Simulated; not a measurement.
# Cu4Cl4O2, PBE +U: a self-consistent calculation at fixed positions

Program: an electronic-structure code (development build), plane waves with its own PAW datasets. The cell matches entry 9004694 of the Crystallography Open Database, at 1.009 times its volume per atom.

## Input

Lengths are in Å, energies in eV and positions fractional. Keys for the starting density, mixing and convergence are left out.

```yaml
crystal:
  lattice:
    - [0.0, 4.81216477, 4.86386211]
    - [3.74522397, 0.0, 4.86386211]
    - [3.74522397, 4.81216477, 0.0]
  atoms:
    - { symbol: Cu, position: [0.5, 0.5, 0.5], spin: 1.0 }
    - { symbol: Cu, position: [0.5, 0.5, 0.0], spin: 1.0 }
    - { symbol: Cu, position: [0.0, 0.5, 0.5], spin: 1.0 }
    - { symbol: Cu, position: [0.5, 0.0, 0.5], spin: 1.0 }
    - { symbol: Cl, position: [0.32431, 0.32431, 0.92569], spin: 0.0 }
    - { symbol: Cl, position: [0.92569, 0.92569, 0.32431], spin: 0.0 }
    - { symbol: Cl, position: [0.67569, 0.67569, 0.07431], spin: 0.0 }
    - { symbol: Cl, position: [0.07431, 0.07431, 0.67569], spin: 0.0 }
    - { symbol: O, position: [0.625, 0.625, 0.625], spin: 0.0 }
    - { symbol: O, position: [0.375, 0.375, 0.375], spin: 0.0 }
kpoints:
  mp_grid: { grid: [4, 4, 4], shift: [0.5, 0.0, 0.5] }
magnetization:
  spin_polarized: true
scf:
  occupations: { method: fermi_dirac }
hamiltonian:
  pseudopotentials: { kind: paw }
  xc: pbe
  hubbard:
    projectors: all-electron-ortho-atomic
    sites: [{ species: Cu, l: d, u: 7.73, j: 0.93 }]
basis:
  ecutwfc: 420
```

## Result

- Free energy: -31949.4682 eV per cell, -3194.9468 eV per atom (its zero depends on the PAW datasets)
- Energy extrapolated to zero smearing: -31949.4671 eV per cell
- Valence electrons: 116
- k-points at the start of the run: 32 (the crystal's symmetry wasn't imposed)
- Spin: collinear
- Total spin moment of the cell: about 0.0 μB

Electrons near each atom are the smooth valence density's integral over a sphere (radii in Å: Cu 1.40, Cl 1.28, O 0.95). The spheres may overlap, only waves up to 11 Å⁻¹ are summed, and the values aren't ionic charges. The spin moments are the program's own, from other spheres that don't overlap.

| Atom | Electrons | Spin moment, μB |
|---|---|---|
| Cu 1 | 18.74 | 0.55 |
| Cu 2 | 18.74 | 0.55 |
| Cu 3 | 18.74 | -0.55 |
| Cu 4 | 18.74 | -0.55 |
| Cl 5 | 6.23 | 0.15 |
| Cl 6 | 6.23 | -0.15 |
| Cl 7 | 6.23 | 0.15 |
| Cl 8 | 6.23 | -0.15 |
| O 9 | 5.67 | 0.00 |
| O 10 | 5.67 | 0.00 |

Long-wave Fourier components of the smooth valence density, as the integral over the cell of the density times exp(-iG·r), in electrons:

| h k l | d, Å | Re | Im |
|---|---|---|---|
| 0 1 0 | 5.052 | -36.7 | 0.00 |
| 1 0 0 | 5.052 | -36.7 | 0.00 |
| 0 0 1 | 5.052 | -36.7 | 0.00 |
| 1 1 1 | 5.052 | 36.7 | 0.00 |
| 2 1 1 | 3.421 | 3.73 | 0.00 |
| 0 1 -1 | 3.421 | -3.73 | 0.00 |
| 1 0 -1 | 2.967 | -2.27 | 0.00 |
| 1 2 1 | 2.967 | 2.27 | 0.00 |
| 1 -1 0 | 2.956 | 22.5 | 0.00 |
| 1 1 2 | 2.956 | -22.5 | 0.00 |
| 1 1 -1 | 2.843 | 14.7 | 0.00 |
| 1 2 0 | 2.843 | -14.7 | 0.00 |
| 2 1 0 | 2.843 | -14.7 | 0.00 |
| 2 2 1 | 2.843 | -14.7 | 0.00 |

This state isn't known to be the ground state.
